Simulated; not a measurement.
# Zn6V2N8, BLYP: a self-consistent calculation at fixed positions

Program: an electronic-structure code (development build), plane waves with its own PAW datasets. The cell is a known structure type with other elements put in, then strained and with its atoms displaced. It was generated, and needn't be a real material.

## Input

Lengths are in Å, energies in eV and positions fractional. Keys for the starting density, mixing and convergence are left out.

```yaml
crystal:
  lattice:
    - [6.504884, -0.011312, -0.011177]
    - [-0.009799, 5.641573, -0.04128]
    - [-0.009065, -0.03865, 5.275245]
  atoms:
    - { symbol: Zn, position: [0.232546, 0.869516, 0.657206] }
    - { symbol: Zn, position: [0.267437, 0.156446, 0.147093] }
    - { symbol: Zn, position: [0.739824, 0.851682, 0.693606] }
    - { symbol: Zn, position: [0.744734, 0.117257, 0.180442] }
    - { symbol: Zn, position: [0.999187, 0.334561, 0.686638] }
    - { symbol: Zn, position: [0.517891, 0.675039, 0.165063] }
    - { symbol: V, position: [0.971189, 0.663573, 0.146135] }
    - { symbol: V, position: [0.493901, 0.322629, 0.665408] }
    - { symbol: "N", position: [0.767948, 0.825296, 0.015799] }
    - { symbol: "N", position: [0.730721, 0.178853, 0.515949] }
    - { symbol: "N", position: [0.249554, 0.827796, 0.026507] }
    - { symbol: "N", position: [0.258503, 0.140887, 0.513836] }
    - { symbol: "N", position: [0.015617, 0.269742, 0.061356] }
    - { symbol: "N", position: [0.486638, 0.688772, 0.576963] }
    - { symbol: "N", position: [0.964632, 0.672846, 0.591141] }
    - { symbol: "N", position: [0.498047, 0.301523, 0.107528] }
kpoints:
  mp_grid: { grid: [3, 3, 4], shift: [0.0, 0.0, 0.0] }
magnetization:
  spin_polarized: false
scf:
  occupations: { method: fermi_dirac }
  lower_state_search: "off"
hamiltonian:
  pseudopotentials: { kind: paw }
  xc: blyp
basis:
  ecutwfc: 420
```

## Result

- Free energy: -28886.5730 eV per cell, -1805.4108 eV per atom (its zero depends on the PAW datasets)
- Energy extrapolated to zero smearing: -28886.4260 eV per cell
- Valence electrons: 138
- k-points at the start of the run: 19
- Spin: not polarised

Electrons near each atom are the smooth valence density's integral over a sphere (radii in Å: Zn 1.40, V 1.40, N 1.02). The spheres may overlap, only waves up to 11 Å⁻¹ are summed, and the values aren't ionic charges.

| Atom | Electrons |
|---|---|
| Zn 1 | 12.38 |
| Zn 2 | 12.85 |
| Zn 3 | 12.62 |
| Zn 4 | 12.43 |
| Zn 5 | 11.59 |
| Zn 6 | 11.53 |
| V 7 | 12.42 |
| V 8 | 12.34 |
| N 9 | 5.25 |
| N 10 | 4.94 |
| N 11 | 4.78 |
| N 12 | 4.98 |
| N 13 | 4.83 |
| N 14 | 4.75 |
| N 15 | 4.79 |
| N 16 | 4.91 |

Long-wave Fourier components of the smooth valence density, as its integral over the cell times exp(-iG·r), in electrons:

| h k l | d, Å | Re | Im |
|---|---|---|---|
| 1 0 0 | 6.505 | -1.55 | 3.03 |
| 0 1 0 | 5.641 | 9.65 | -0.01 |
| 0 0 1 | 5.275 | 3.50 | 1.75 |
| 1 -1 0 | 4.269 | 4.14 | -3.78 |
| 1 1 0 | 4.254 | -6.83 | 0.94 |
| 1 0 -1 | 4.104 | 1.38 | -2.45 |
| 1 0 1 | 4.090 | 5.00 | 4.81 |
| 0 1 -1 | 3.881 | 2.55 | 4.84 |
| 0 1 1 | 3.825 | -1.93 | 2.63 |
| 1 1 -1 | 3.333 | -6.73 | 1.01 |
| 1 -1 1 | 3.333 | 4.67 | 0.94 |
| 1 -1 -1 | 3.304 | 3.88 | 3.50 |
| 1 1 1 | 3.290 | -3.13 | 0.66 |
| 2 0 0 | 3.252 | -0.60 | 2.06 |

This state isn't known to be the ground state.
